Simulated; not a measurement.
# O4Pt2Cu2, PBE with spin-orbit coupling: a self-consistent calculation at fixed positions

Program: an electronic-structure code (development build), plane waves with its own PAW datasets. The cell is a known structure type with other elements put in, then strained and with its atoms displaced. It was generated, and needn't be a real material.

## Input

Lengths are in Å, energies in eV and positions fractional. Keys for the starting density, mixing and convergence are left out.

```yaml
crystal:
  lattice:
    - [2.774445, 0.062229, -0.017199]
    - [-1.33333, 2.327055, 0.06193]
    - [-0.07365, 0.263711, 11.976453]
  atoms:
    - { symbol: O, position: [0.375711, 0.68176, 0.075282] }
    - { symbol: O, position: [0.644099, 0.258254, 0.574995] }
    - { symbol: O, position: [0.348795, 0.69512, 0.4262] }
    - { symbol: O, position: [0.674701, 0.338507, 0.923655] }
    - { symbol: Pt, position: [0.364521, 0.674632, 0.246794] }
    - { symbol: Pt, position: [0.686473, 0.342104, 0.732797] }
    - { symbol: Cu, position: [0.978635, 0.958089, 0.006134], spin: 1, spin_axis: [-0.00615, 0.02201, 0.99974] }
    - { symbol: Cu, position: [0.052621, 0.979129, 0.500427], spin: 1, spin_axis: [-0.00615, 0.02201, 0.99974] }
kpoints:
  mp_grid: { grid: [7, 8, 2], shift: [0.5, 0.0, 0.0] }
magnetization:
  noncollinear: true
  spin_orbit: true
scf:
  occupations: { method: fermi_dirac, width: 0.1291 }
hamiltonian:
  pseudopotentials: { kind: paw_fr }
  xc: pbe
total_charge: 2
basis:
  ecutwfc: 420
```

## Result

- Free energy: -40659.4163 eV per cell, -5082.4270 eV per atom (its zero depends on the PAW datasets)
- Energy extrapolated to zero smearing: -40659.2617 eV per cell
- Valence electrons: 96
- k-points at the start of the run: 112
- Spin: spinor wavefunctions, with every site's spin moment under 0.01 μB

Electrons near each atom are the smooth valence density's integral over a sphere (radii in Å: O 0.95, Pt 1.40, Cu 1.40). The spheres may overlap, only waves up to 11 Å⁻¹ are summed, and the values aren't ionic charges.

| Atom | Electrons |
|---|---|
| O 1 | 5.77 |
| O 2 | 5.80 |
| O 3 | 5.73 |
| O 4 | 5.58 |
| Pt 5 | 16.67 |
| Pt 6 | 16.81 |
| Cu 7 | 20.88 |
| Cu 8 | 21.11 |

Long-wave Fourier components of the smooth valence density, as its integral over the cell times exp(-iG·r), in electrons:

| h k l | d, Å | Re | Im |
|---|---|---|---|
| 0 0 1 | 11.967 | -1.57 | -0.69 |
| 0 0 2 | 5.983 | 17.0 | -5.35 |
| 0 0 3 | 3.989 | 3.02 | -1.00 |
| 0 0 4 | 2.992 | 43.5 | 3.05 |
| 1 0 0 | 2.438 | 7.37 | -0.47 |
| 1 0 1 | 2.394 | -18.0 | 7.67 |
| 0 0 5 | 2.393 | -3.99 | -3.63 |
| 1 0 -1 | 2.384 | 19.8 | 3.41 |
| 0 1 0 | 2.355 | 11.8 | 5.38 |
| 1 -1 0 | 2.343 | 8.54 | -5.51 |
| 0 1 1 | 2.330 | 18.1 | 1.99 |
| 1 -1 -1 | 2.314 | -15.9 | 7.07 |
| 0 1 -1 | 2.291 | -21.0 | 3.67 |
| 1 -1 1 | 2.284 | 21.7 | 2.07 |

This state isn't known to be the ground state.
